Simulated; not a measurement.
# Ce2V2Ge6, PBE +U: a self-consistent calculation at fixed positions

Program: an electronic-structure code (development build), plane waves with its own PAW datasets. The cell is a known structure type with other elements put in, at an estimated volume. It was generated, and needn't be a real material.

## Input

Lengths are in Å, energies in eV and positions fractional. Keys for the starting density, mixing and convergence are left out.

```yaml
crystal:
  lattice:
    - [6.254688, 0.0, 0.0]
    - [-3.127344, 5.416722, 0.0]
    - [0.0, 0.0, 5.819605]
  atoms:
    - { symbol: Ce, position: [0.3333, 0.6667, 0.75], spin: 1.0 }
    - { symbol: Ce, position: [0.6666, 0.3333, 0.25], spin: 1.0 }
    - { symbol: V, position: [0.0, 0.0, 0.0], spin: -2.0 }
    - { symbol: V, position: [0.0, 0.0, 0.5], spin: 2.0 }
    - { symbol: Ge, position: [0.19308, 0.3862, 0.25] }
    - { symbol: Ge, position: [0.80688, 0.19308, 0.75] }
    - { symbol: Ge, position: [0.6138, 0.80688, 0.25] }
    - { symbol: Ge, position: [0.80692, 0.6138, 0.75] }
    - { symbol: Ge, position: [0.19312, 0.80692, 0.25] }
    - { symbol: Ge, position: [0.3862, 0.19312, 0.75] }
kpoints:
  mp_grid: { grid: [4, 4, 3], shift: [0.0, 0.0, 0.0] }
magnetization:
  spin_polarized: true
scf:
  occupations: { method: gaussian, width: 0.0186 }
hamiltonian:
  pseudopotentials: { kind: paw }
  xc: pbe
  hubbard:
    sites:
      - { species: Ce, l: f, u_eff: 6.39 }
      - { species: V, l: d, u_eff: 1.11 }
    projectors: all-electron-ortho-atomic
basis:
  ecutwfc: 420
```

## Result

- Free energy: -44747.1149 eV per cell, -4474.7115 eV per atom (its zero depends on the PAW datasets)
- Energy extrapolated to zero smearing: -44747.1145 eV per cell
- Valence electrons: 134
- k-points at the start of the run: 26
- Spin: collinear
- Total spin moment of the cell: about 2.0 μB

Electrons near each atom are the smooth valence density's integral over a sphere (radii in Å: Ce 1.40, V 1.40, Ge 1.40). The spheres may overlap, only waves up to 11 Å⁻¹ are summed, and the values aren't ionic charges. The spin moments are the program's own, from other spheres that don't overlap.

| Atom | Electrons | Spin moment, μB |
|---|---|---|
| Ce 1 | 9.34 | 0.99 |
| Ce 2 | 9.34 | 0.99 |
| V 3 | 12.36 | -1.44 |
| V 4 | 12.36 | 1.45 |
| Ge 5 | 13.09 | 0.00 |
| Ge 6 | 13.09 | 0.00 |
| Ge 7 | 13.09 | 0.00 |
| Ge 8 | 13.09 | 0.00 |
| Ge 9 | 13.09 | 0.00 |
| Ge 10 | 13.09 | 0.00 |

Long-wave Fourier components of the smooth valence density, as its integral over the cell times exp(-iG·r), in electrons:

| h k l | d, Å | Re | Im |
|---|---|---|---|
| 0 1 0 | 5.417 | 12.4 | 0.00 |
| 1 0 0 | 5.417 | 12.4 | 0.00 |
| 1 -1 0 | 5.417 | 12.4 | 0.00 |
| 0 1 1 | 3.965 | 15.5 | 0.00 |
| 0 1 -1 | 3.965 | -15.5 | 0.00 |
| 1 0 1 | 3.965 | -15.5 | 0.00 |
| 1 0 -1 | 3.965 | 15.5 | 0.00 |
| 1 -1 1 | 3.965 | 15.5 | 0.00 |
| 1 -1 -1 | 3.965 | -15.5 | 0.00 |
| 1 1 0 | 3.127 | 11.8 | 0.00 |
| 1 -2 0 | 3.127 | 11.8 | 0.00 |
| 2 -1 0 | 3.127 | 11.8 | 0.01 |
| 0 0 2 | 2.910 | -49.1 | 0.00 |
| 0 2 0 | 2.708 | -13.2 | 0.00 |

This state isn't known to be the ground state. An open f shell has many self-consistent states, and a run often ends in a higher one.
